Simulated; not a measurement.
# Pt4Cu2Se6, PBE: a self-consistent calculation at fixed positions

Program: an electronic-structure code (development build), plane waves with its own PAW datasets. The cell is a known structure type with other elements put in, then strained and with its atoms displaced. It was generated, and needn't be a real material.

## Input

Lengths are in Å, energies in eV and positions fractional. Keys for the starting density, mixing and convergence are left out.

```yaml
crystal:
  lattice:
    - [6.947914, -0.1128, 0.04091]
    - [-0.1128, 6.734147, -0.090111]
    - [0.029484, -0.064943, 5.196588]
  atoms:
    - { symbol: Pt, position: [0.999297, 0.007774, 0.998578] }
    - { symbol: Pt, position: [0.502209, 0.998257, 0.997147] }
    - { symbol: Pt, position: [0.995933, 0.506417, 0.989032] }
    - { symbol: Pt, position: [0.499619, 0.500903, 0.006345] }
    - { symbol: Cu, position: [0.340206, 0.672131, 0.356229] }
    - { symbol: Cu, position: [0.666457, 0.33064, 0.654408] }
    - { symbol: Se, position: [0.818533, 0.190828, 0.257181] }
    - { symbol: Se, position: [0.816946, 0.637657, 0.239576] }
    - { symbol: Se, position: [0.360205, 0.182087, 0.238623] }
    - { symbol: Se, position: [0.177217, 0.819502, 0.750535] }
    - { symbol: Se, position: [0.638371, 0.82604, 0.749617] }
    - { symbol: Se, position: [0.189176, 0.36217, 0.753938] }
kpoints:
  mp_grid: { grid: [3, 3, 4], shift: [0.5, 0.5, 0.5] }
magnetization:
  spin_polarized: false
scf:
  occupations: { method: fermi_dirac }
  lower_state_search: "off"
hamiltonian:
  pseudopotentials: { kind: paw }
  xc: pbe
basis:
  ecutwfc: 420
```

## Result

- Free energy: -96145.8017 eV per cell, -8012.1501 eV per atom (its zero depends on the PAW datasets)
- Energy extrapolated to zero smearing: -96145.6894 eV per cell
- Valence electrons: 206
- k-points at the start of the run: 18
- Spin: not polarised

Electrons near each atom are the smooth valence density's integral over a sphere (radii in Å: Pt 1.40, Cu 1.40, Se 1.40). The spheres may overlap, only waves up to 11 Å⁻¹ are summed, and the values aren't ionic charges.

| Atom | Electrons |
|---|---|
| Pt 1 | 17.27 |
| Pt 2 | 17.99 |
| Pt 3 | 17.84 |
| Pt 4 | 16.98 |
| Cu 5 | 18.27 |
| Cu 6 | 18.27 |
| Se 7 | 15.22 |
| Se 8 | 15.71 |
| Se 9 | 15.66 |
| Se 10 | 15.26 |
| Se 11 | 15.82 |
| Se 12 | 15.53 |

Long-wave Fourier components of the smooth valence density, as its integral over the cell times exp(-iG·r), in electrons:

| h k l | d, Å | Re | Im |
|---|---|---|---|
| 1 0 0 | 6.945 | -13.4 | 0.92 |
| 0 1 0 | 6.730 | -11.8 | -0.43 |
| 0 0 1 | 5.195 | 41.3 | 1.59 |
| 1 -1 0 | 4.914 | -11.6 | -0.21 |
| 1 1 0 | 4.756 | 8.83 | -0.92 |
| 1 0 1 | 4.182 | 14.2 | 1.54 |
| 0 1 -1 | 4.164 | 12.6 | -1.46 |
| 1 0 -1 | 4.138 | 5.21 | -0.98 |
| 0 1 1 | 4.062 | 4.79 | 0.19 |
| 1 -1 1 | 3.618 | 6.88 | -3.72 |
| 1 1 -1 | 3.526 | -17.1 | 1.18 |
| 1 -1 -1 | 3.524 | 13.7 | -0.81 |
| 1 1 1 | 3.489 | -23.9 | -0.47 |
| 2 0 0 | 3.472 | -0.72 | 1.24 |

This state isn't known to be the ground state.
